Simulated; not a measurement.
# Bi2Sb2O8, r2SCAN: a self-consistent calculation at fixed positions

Program: an electronic-structure code (development build), plane waves with its own PAW datasets. The cell matches entry 1558107 of the Crystallography Open Database, at 0.994 times its volume per atom.

## Input

Lengths are in Å, energies in eV and positions fractional. Keys for the starting density, mixing and convergence are left out.

```yaml
crystal:
  lattice:
    - [0.0, 4.869178, 0.0]
    - [5.441494, 0.0, 0.0]
    - [-1.583601, 2.434589, -5.790723]
  atoms:
    - { symbol: Bi, position: [0.7625, 0.75, 0.5] }
    - { symbol: Bi, position: [0.2375, 0.25, 0.5] }
    - { symbol: Sb, position: [0.0, 0.0, 0.0] }
    - { symbol: Sb, position: [0.5, 0.5, 0.0] }
    - { symbol: O, position: [0.996, 0.966, 0.69] }
    - { symbol: O, position: [0.186, 0.534, 0.31] }
    - { symbol: O, position: [0.004, 0.034, 0.31] }
    - { symbol: O, position: [0.814, 0.466, 0.69] }
    - { symbol: O, position: [0.354, 0.178, 0.876] }
    - { symbol: O, position: [0.73, 0.322, 0.124] }
    - { symbol: O, position: [0.646, 0.822, 0.124] }
    - { symbol: O, position: [0.27, 0.678, 0.876] }
kpoints:
  mp_grid: { grid: [4, 4, 3], shift: [0.5, 0.0, 0.0] }
magnetization:
  spin_polarized: false
scf:
  occupations: { method: fermi_dirac }
  lower_state_search: "off"
hamiltonian:
  pseudopotentials: { kind: paw }
  xc: r2scan
basis:
  ecutwfc: 500
```

## Result

- Free energy: -42366.3173 eV per cell, -3530.5264 eV per atom (its zero depends on the PAW datasets)
- Energy extrapolated to zero smearing: -42366.3173 eV per cell
- Valence electrons: 108
- k-points at the start of the run: 24
- Spin: not polarised

Electrons near each atom are the smooth valence density's integral over a sphere (radii in Å: Bi 1.40, Sb 1.40, O 0.95). The spheres may overlap, only waves up to 11 Å⁻¹ are summed, and the values aren't ionic charges.

| Atom | Electrons |
|---|---|
| Bi 1 | 12.76 |
| Bi 2 | 12.76 |
| Sb 3 | 13.89 |
| Sb 4 | 13.89 |
| O 5 | 5.82 |
| O 6 | 5.82 |
| O 7 | 5.82 |
| O 8 | 5.82 |
| O 9 | 5.80 |
| O 10 | 5.80 |
| O 11 | 5.80 |
| O 12 | 5.80 |

Long-wave Fourier components of the smooth valence density, as its integral over the cell times exp(-iG·r), in electrons:

| h k l | d, Å | Re | Im |
|---|---|---|---|
| 0 0 1 | 5.791 | 8.35 | 0.00 |
| 1 0 0 | 4.489 | 8.58 | 0.00 |
| 1 0 1 | 4.489 | -8.58 | 0.00 |
| 1 1 0 | 3.598 | 8.78 | 0.00 |
| 1 -1 1 | 3.598 | 8.78 | 0.00 |
| 1 1 1 | 3.251 | 35.3 | 0.00 |
| 1 -1 0 | 3.251 | 35.3 | 0.00 |
| 1 0 2 | 3.025 | 13.9 | 0.00 |
| 1 0 -1 | 3.025 | -13.9 | 0.00 |
| 0 0 2 | 2.895 | 19.3 | 0.00 |
| 1 1 -1 | 2.892 | 26.2 | 0.00 |
| 1 -1 2 | 2.892 | 26.2 | 0.00 |
| 0 2 -1 | 2.670 | 13.9 | 0.00 |
| 0 2 0 | 2.624 | 6.79 | 0.00 |

This state isn't known to be the ground state.
